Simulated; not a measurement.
# Cu5Gd, PBE +U: a self-consistent calculation at fixed positions

Program: an electronic-structure code (development build), plane waves with its own PAW datasets. The cell matches entry 1524015 of the Crystallography Open Database, at 0.965 times its volume per atom.

## Input

Lengths are in Å, energies in eV and positions fractional. Keys for the starting density, mixing and convergence are left out.

```yaml
crystal:
  lattice:
    - [4.94993813, 0.0, 0.0]
    - [-2.47496906, 4.28677486, 0.0]
    - [0.0, 0.0, 4.0706078]
  atoms:
    - { symbol: Cu, position: [0.5, 0.0, 0.5], spin: 1.0 }
    - { symbol: Cu, position: [0.5, 0.5, 0.5], spin: 1.0 }
    - { symbol: Cu, position: [0.0, 0.5, 0.5], spin: 1.0 }
    - { symbol: Cu, position: [0.3333, 0.6667, 0.0], spin: 1.0 }
    - { symbol: Cu, position: [0.6666, 0.3333, 0.0], spin: 1.0 }
    - { symbol: Gd, position: [0.0, 0.0, 0.0], spin: 7.0 }
kpoints:
  mp_grid: { grid: [4, 4, 5], shift: [0.0, 0.0, 0.0] }
magnetization:
  spin_polarized: true
scf:
  occupations: { method: tetrahedron }
hamiltonian:
  pseudopotentials: { kind: paw }
  xc: pbe
  hubbard:
    projectors: all-electron-ortho-atomic
    sites:
      - { species: Cu, l: d, u_eff: 5.67 }
      - { species: Gd, l: f, u_eff: 3.3 }
basis:
  ecutwfc: 420
```

## Result

- Free energy: -42456.0549 eV per cell, -7076.0091 eV per atom (its zero depends on the PAW datasets)
- Valence electrons: 113
- k-points at the start of the run: 21
- Spin: collinear
- Total spin moment of the cell: about 7.7 μB

Electrons near each atom are the smooth valence density's integral over a sphere (radii in Å: Cu 1.40, Gd 1.40). The spheres may overlap, only waves up to 11 Å⁻¹ are summed, and the values aren't ionic charges. The spin moments are the program's own, from other spheres that don't overlap.

| Atom | Electrons | Spin moment, μB |
|---|---|---|
| Cu 1 | 18.93 | 0.04 |
| Cu 2 | 18.93 | 0.04 |
| Cu 3 | 18.93 | 0.04 |
| Cu 4 | 18.90 | 0.02 |
| Cu 5 | 18.90 | 0.02 |
| Gd 6 | 15.63 | 7.13 |

Long-wave Fourier components of the smooth valence density, as its integral over the cell times exp(-iG·r), in electrons:

| h k l | d, Å | Re | Im |
|---|---|---|---|
| 0 1 0 | 4.287 | -19.9 | 0.00 |
| 1 0 0 | 4.287 | -19.9 | -0.01 |
| 1 -1 0 | 4.287 | -19.9 | -0.01 |
| 0 0 1 | 4.071 | -3.40 | 0.00 |
| 0 1 1 | 2.952 | 10.2 | 0.00 |
| 0 1 -1 | 2.952 | 10.2 | 0.00 |
| 1 0 1 | 2.952 | 10.2 | 0.00 |
| 1 0 -1 | 2.952 | 10.2 | 0.00 |
| 1 -1 1 | 2.952 | 10.2 | 0.00 |
| 1 -1 -1 | 2.952 | 10.2 | 0.00 |
| 1 1 0 | 2.475 | 21.7 | 0.01 |
| 1 -2 0 | 2.475 | 21.7 | 0.01 |
| 2 -1 0 | 2.475 | 21.7 | 0.02 |
| 0 2 0 | 2.143 | 31.2 | 0.00 |

This state isn't known to be the ground state.
